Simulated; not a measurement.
# Ag8Se4, r2SCAN: a self-consistent calculation at fixed positions

Program: an electronic-structure code (development build), plane waves with its own PAW datasets. The cell is strained, with displaced atoms. It was generated, and needn't be a real material.

## Input

Lengths are in Å, energies in eV and positions fractional. Keys for the starting density, mixing and convergence are left out.

```yaml
crystal:
  lattice:
    - [6.823884, 0.107382, 0.06938]
    - [0.119567, 7.579425, -0.043828]
    - [0.042612, -0.024175, 4.209389]
  atoms:
    - { symbol: Ag, position: [0.403239, 0.038734, 0.016095] }
    - { symbol: Ag, position: [0.600354, 0.028564, 0.484258] }
    - { symbol: Ag, position: [0.37074, 0.520794, 0.055498] }
    - { symbol: Ag, position: [0.622948, 0.505339, 0.479833] }
    - { symbol: Ag, position: [0.125432, 0.22513, 0.027787] }
    - { symbol: Ag, position: [0.856914, 0.759248, 0.519552] }
    - { symbol: Ag, position: [0.13049, 0.77185, 0.963579] }
    - { symbol: Ag, position: [0.885333, 0.228224, 0.452201] }
    - { symbol: Se, position: [0.303166, 0.283528, 0.557919] }
    - { symbol: Se, position: [0.706694, 0.717117, 0.044478] }
    - { symbol: Se, position: [0.287392, 0.740644, 0.498677] }
    - { symbol: Se, position: [0.671882, 0.273629, 0.002398] }
kpoints:
  mp_grid: { grid: [3, 3, 4], shift: [0.5, 0.0, 0.5] }
magnetization:
  spin_polarized: false
scf:
  occupations: { method: fermi_dirac, width: 0.0187 }
  lower_state_search: "off"
hamiltonian:
  pseudopotentials: { kind: paw }
  xc: r2scan
basis:
  ecutwfc: 500
```

## Result

- Free energy: -82738.5068 eV per cell, -6894.8756 eV per atom (its zero depends on the PAW datasets)
- Energy extrapolated to zero smearing: -82738.5056 eV per cell
- Valence electrons: 216
- k-points at the start of the run: 18
- Spin: not polarised

Electrons near each atom are the smooth valence density's integral over a sphere (radii in Å: Ag 1.40, Se 1.40). The spheres may overlap, only waves up to 11 Å⁻¹ are summed, and the values aren't ionic charges.

| Atom | Electrons |
|---|---|
| Ag 1 | 18.42 |
| Ag 2 | 18.30 |
| Ag 3 | 18.31 |
| Ag 4 | 18.32 |
| Ag 5 | 18.52 |
| Ag 6 | 18.42 |
| Ag 7 | 18.46 |
| Ag 8 | 18.35 |
| Se 9 | 15.29 |
| Se 10 | 15.37 |
| Se 11 | 15.40 |
| Se 12 | 15.27 |

Long-wave Fourier components of the smooth valence density, as the integral over the cell of the density times exp(-iG·r), in electrons:

| h k l | d, Å | Re | Im |
|---|---|---|---|
| 0 1 0 | 7.576 | -1.28 | -4.15 |
| 1 0 0 | 6.820 | -23.8 | -1.19 |
| 1 1 0 | 5.151 | 3.84 | 3.92 |
| 1 -1 0 | 4.991 | 6.57 | -6.77 |
| 0 0 1 | 4.208 | -0.29 | -11.3 |
| 0 2 0 | 3.788 | -48.0 | -17.2 |
| 0 1 -1 | 3.698 | 5.04 | -5.27 |
| 0 1 1 | 3.660 | -3.11 | 1.26 |
| 1 0 1 | 3.615 | 5.89 | -26.4 |
| 1 0 -1 | 3.549 | -8.31 | -35.9 |
| 2 0 0 | 3.410 | -30.2 | -3.90 |
| 1 2 0 | 3.357 | -58.0 | 9.65 |
| 1 1 1 | 3.271 | -9.44 | -9.16 |
| 1 -2 0 | 3.268 | -62.7 | -6.93 |

This state isn't known to be the ground state.
